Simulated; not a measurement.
# TeCeTbO2, a composed functional: a self-consistent calculation at fixed positions

Program: an electronic-structure code (development build), plane waves with its own PAW datasets. The cell is a crystal's, with a point defect. It was generated, and needn't be a real material.

## Input

Lengths are in Å, energies in eV and positions fractional. Keys for the starting density, mixing and convergence are left out.

```yaml
crystal:
  lattice:
    - [0.027467, 4.100038, -0.034721]
    - [4.072043, 0.027467, -0.060284]
    - [2.145364, 2.11882, -6.521496]
  atoms:
    - { symbol: Te, position: [0.987401, 0.990916, 0.015579] }
    - { symbol: Ce, position: [0.326685, 0.373991, 0.340148] }
    - { symbol: Tb, position: [0.656554, 0.67434, 0.688542] }
    - { symbol: O, position: [0.253269, 0.734829, 0.519035] }
    - { symbol: O, position: [0.780912, 0.226491, 0.485125] }
kpoints:
  mp_grid: { grid: [5, 5, 3], shift: [0.5, 0.0, 0.0] }
magnetization:
  spin_polarized: false
scf:
  occupations: { method: fermi_dirac }
  lower_state_search: "off"
hamiltonian:
  pseudopotentials: { kind: paw }
  xc:
    exchange: { pbe: { weight: 1.0, kappa: 0.93, mu: 0.2085 } }
    correlation: lda
basis:
  ecutwfc: 420
```

## Result

- Free energy: -24826.7817 eV per cell, -4965.3563 eV per atom (its zero depends on the PAW datasets)
- Energy extrapolated to zero smearing: -24826.5377 eV per cell
- Valence electrons: 59
- k-points at the start of the run: 38
- Spin: not polarised

Electrons near each atom are the smooth valence density's integral over a sphere (radii in Å: Te 1.40, Ce 1.40, Tb 1.40, O 0.95). The spheres may overlap, only waves up to 11 Å⁻¹ are summed, and the values aren't ionic charges.

| Atom | Electrons |
|---|---|
| Te 1 | 14.22 |
| Ce 2 | 9.45 |
| Tb 3 | 16.89 |
| O 4 | 5.74 |
| O 5 | 5.76 |

Long-wave Fourier components of the smooth valence density, as its integral over the cell times exp(-iG·r), in electrons:

| h k l | d, Å | Re | Im |
|---|---|---|---|
| 0 0 1 | 6.471 | -8.65 | 6.20 |
| 1 0 1 | 3.927 | 0.76 | -5.94 |
| 0 1 1 | 3.916 | -0.22 | -4.70 |
| 1 0 0 | 3.889 | 1.78 | 6.48 |
| 0 1 0 | 3.851 | 0.90 | 8.28 |
| 0 0 2 | 3.236 | 8.21 | -6.11 |
| 0 1 2 | 3.005 | 27.1 | -6.36 |
| 1 0 2 | 2.997 | 24.3 | -3.62 |
| 1 0 -1 | 2.947 | 23.2 | 4.49 |
| 0 1 -1 | 2.918 | 25.6 | 1.63 |
| 1 1 1 | 2.908 | 15.7 | -2.15 |
| 1 -1 0 | 2.870 | 15.7 | 4.72 |
| 1 1 2 | 2.685 | 11.2 | 7.18 |
| 1 -1 -1 | 2.632 | 10.5 | -8.56 |

This state isn't known to be the ground state.
